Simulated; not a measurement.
# Zr3In, PBE: a self-consistent calculation at fixed positions

Program: an electronic-structure code (development build), plane waves with its own PAW datasets. The cell is strained, with displaced atoms. It was generated, and needn't be a real material.

## Input

Lengths are in Å, energies in eV and positions fractional. Keys for the starting density, mixing and convergence are left out.

```yaml
crystal:
  lattice:
    - [4.595642, 0.005332, -0.050008]
    - [0.005332, 4.606422, -0.015449]
    - [-0.050008, -0.015449, 4.618166]
  atoms:
    - { symbol: Zr, position: [0.006098, 0.450142, 0.554856] }
    - { symbol: Zr, position: [0.519937, 0.985455, 0.51429] }
    - { symbol: Zr, position: [0.457414, 0.511562, 0.011401] }
    - { symbol: In, position: [0.013071, 0.025231, 0.01115] }
kpoints:
  mp_grid: { grid: [4, 4, 4], shift: [0.5, 0.5, 0.5] }
magnetization:
  spin_polarized: false
scf:
  occupations: { method: fermi_dirac }
  lower_state_search: "off"
hamiltonian:
  pseudopotentials: { kind: paw }
  xc: pbe
basis:
  ecutwfc: 420
```

## Result

- Free energy: -18149.6760 eV per cell, -4537.4190 eV per atom (its zero depends on the PAW datasets)
- Energy extrapolated to zero smearing: -18149.6105 eV per cell
- Valence electrons: 49
- k-points at the start of the run: 32
- Spin: not polarised

Electrons near each atom are the smooth valence density's integral over a sphere (radii in Å: Zr 1.40, In 1.40). The spheres may overlap, only waves up to 11 Å⁻¹ are summed, and the values aren't ionic charges.

| Atom | Electrons |
|---|---|
| Zr 1 | 10.01 |
| Zr 2 | 9.95 |
| Zr 3 | 9.98 |
| In 4 | 11.60 |

Long-wave Fourier components of the smooth valence density, as its integral over the cell times exp(-iG·r), in electrons:

| h k l | d, Å | Re | Im |
|---|---|---|---|
| 0 0 1 | 4.617 | 1.94 | 2.42 |
| 0 1 0 | 4.606 | 1.71 | -2.88 |
| 1 0 0 | 4.595 | 1.79 | -2.39 |
| 1 0 -1 | 3.293 | 2.40 | -4.46 |
| 0 1 -1 | 3.272 | 0.43 | 2.13 |
| 1 1 0 | 3.257 | 1.63 | -2.19 |
| 0 1 1 | 3.250 | 1.60 | -1.14 |
| 1 -1 0 | 3.249 | 1.89 | 6.39 |
| 1 0 1 | 3.222 | 2.09 | -1.45 |
| 1 1 -1 | 2.687 | 20.8 | 3.45 |
| 1 -1 -1 | 2.671 | 21.4 | 2.34 |
| 1 -1 1 | 2.644 | 20.0 | -3.33 |
| 1 1 1 | 2.636 | 21.1 | -2.38 |
| 0 0 2 | 2.309 | 16.9 | -4.75 |

This state isn't known to be the ground state.
